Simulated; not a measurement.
# Cu3Cd, a composed functional: a self-consistent calculation at fixed positions

Program: an electronic-structure code (development build), plane waves with its own PAW datasets. The cell is a known structure type with other elements put in, then strained and with its atoms displaced. It was generated, and needn't be a real material.

## Input

Lengths are in Å, energies in eV and positions fractional. Keys for the starting density, mixing and convergence are left out.

```yaml
crystal:
  lattice:
    - [3.867719, -0.053918, -0.015375]
    - [-0.053918, 3.883886, 0.002537]
    - [-0.015458, 0.002551, 3.860844]
  atoms:
    - { symbol: Cu, position: [0.063309, 0.482796, 0.470432] }
    - { symbol: Cu, position: [0.506485, 0.018035, 0.4771] }
    - { symbol: Cd, position: [0.002947, 0.94956, 0.031105] }
    - { symbol: Cu, position: [0.513663, 0.51838, 0.045162] }
kpoints:
  mp_grid: { grid: [5, 5, 5], shift: [0.5, 0.0, 0.0] }
magnetization:
  spin_polarized: false
scf:
  occupations: { method: fermi_dirac, width: 0.0319 }
  lower_state_search: "off"
hamiltonian:
  pseudopotentials: { kind: paw }
  xc: { exchange: r2scan, correlation: pbe }
basis:
  ecutwfc: 500
```

## Result

- Free energy: -28158.9159 eV per cell, -7039.7290 eV per atom (its zero depends on the PAW datasets)
- Energy extrapolated to zero smearing: -28158.9130 eV per cell
- Valence electrons: 77
- k-points at the start of the run: 63
- Spin: not polarised

Electrons near each atom are the smooth valence density's integral over a sphere (radii in Å: Cu 1.40, Cd 1.40). The spheres may overlap, only waves up to 11 Å⁻¹ are summed, and the values aren't ionic charges.

| Atom | Electrons |
|---|---|
| Cu 1 | 18.62 |
| Cu 2 | 18.60 |
| Cd 3 | 18.97 |
| Cu 4 | 18.63 |

Long-wave Fourier components of the smooth valence density, as its integral over the cell times exp(-iG·r), in electrons:

| h k l | d, Å | Re | Im |
|---|---|---|---|
| 0 1 0 | 3.883 | -1.23 | 3.16 |
| 1 0 0 | 3.866 | -1.75 | -4.48 |
| 0 0 1 | 3.861 | -1.06 | -12.8 |
| 1 -1 0 | 2.779 | -0.23 | 2.02 |
| 1 0 -1 | 2.743 | 0.82 | 4.61 |
| 0 1 1 | 2.739 | -0.93 | 10.6 |
| 0 1 -1 | 2.736 | -2.36 | 6.31 |
| 1 0 1 | 2.721 | -0.48 | 6.74 |
| 1 1 0 | 2.702 | -1.48 | 6.98 |
| 1 -1 -1 | 2.262 | 44.3 | -6.47 |
| 1 -1 1 | 2.248 | 44.9 | -9.67 |
| 1 1 -1 | 2.219 | 44.0 | -3.31 |
| 1 1 1 | 2.209 | 45.6 | -6.03 |
| 0 2 0 | 1.941 | 39.7 | 2.59 |

This state isn't known to be the ground state.
